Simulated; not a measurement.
# NaSn, PBE: a self-consistent calculation at fixed positions

Program: an electronic-structure code (development build), plane waves with its own PAW datasets. The cell is a known structure type with other elements put in, at an estimated volume. It was generated, and needn't be a real material.

## Input

Lengths are in Å, energies in eV and positions fractional. Keys for the starting density, mixing and convergence are left out.

```yaml
crystal:
  lattice:
    - [0.0, 2.779486, 2.779486]
    - [2.779486, 0.0, 2.779486]
    - [2.779486, 2.779486, 0.0]
  atoms:
    - { symbol: Na, position: [0.0, 0.0, 0.0] }
    - { symbol: Sn, position: [0.5, 0.5, 0.5] }
kpoints:
  mp_grid: { grid: [6, 6, 6], shift: [0.0, 0.0, 0.0] }
magnetization:
  spin_polarized: false
scf:
  occupations: { method: fermi_dirac, width: 0.0477 }
  lower_state_search: "off"
hamiltonian:
  pseudopotentials: { kind: paw }
  xc: pbe
basis:
  ecutwfc: 420
```

## Result

- Free energy: -7509.3971 eV per cell, -3754.6986 eV per atom (its zero depends on the PAW datasets)
- Energy extrapolated to zero smearing: -7509.3934 eV per cell
- Valence electrons: 23
- k-points at the start of the run: 16
- Spin: not polarised

Electrons near each atom are the smooth valence density's integral over a sphere (radii in Å: Na 1.40, Sn 1.40). The spheres may overlap, only waves up to 11 Å⁻¹ are summed, and the values aren't ionic charges.

| Atom | Electrons |
|---|---|
| Na 1 | 8.67 |
| Sn 2 | 12.25 |

Long-wave Fourier components of the smooth valence density, as the integral over the cell of the density times exp(-iG·r), in electrons:

| h k l | d, Å | Re | Im |
|---|---|---|---|
| 0 0 1 | 3.209 | -1.77 | 0.00 |
| 0 1 0 | 3.209 | -1.77 | 0.00 |
| 1 0 0 | 3.209 | -1.77 | 0.00 |
| 1 1 1 | 3.209 | -1.77 | 0.00 |
| 0 1 1 | 2.780 | 13.9 | 0.00 |
| 1 0 1 | 2.780 | 13.9 | 0.00 |
| 1 1 0 | 2.780 | 13.9 | 0.00 |
| 0 1 -1 | 1.965 | 10.3 | 0.00 |
| 1 0 -1 | 1.965 | 10.3 | 0.00 |
| 1 1 2 | 1.965 | 10.3 | 0.00 |
| 1 2 1 | 1.965 | 10.3 | 0.00 |
| 1 -1 0 | 1.965 | 10.3 | 0.00 |
| 2 1 1 | 1.965 | 10.3 | 0.00 |
| 0 1 2 | 1.676 | 0.56 | 0.00 |

This state isn't known to be the ground state.
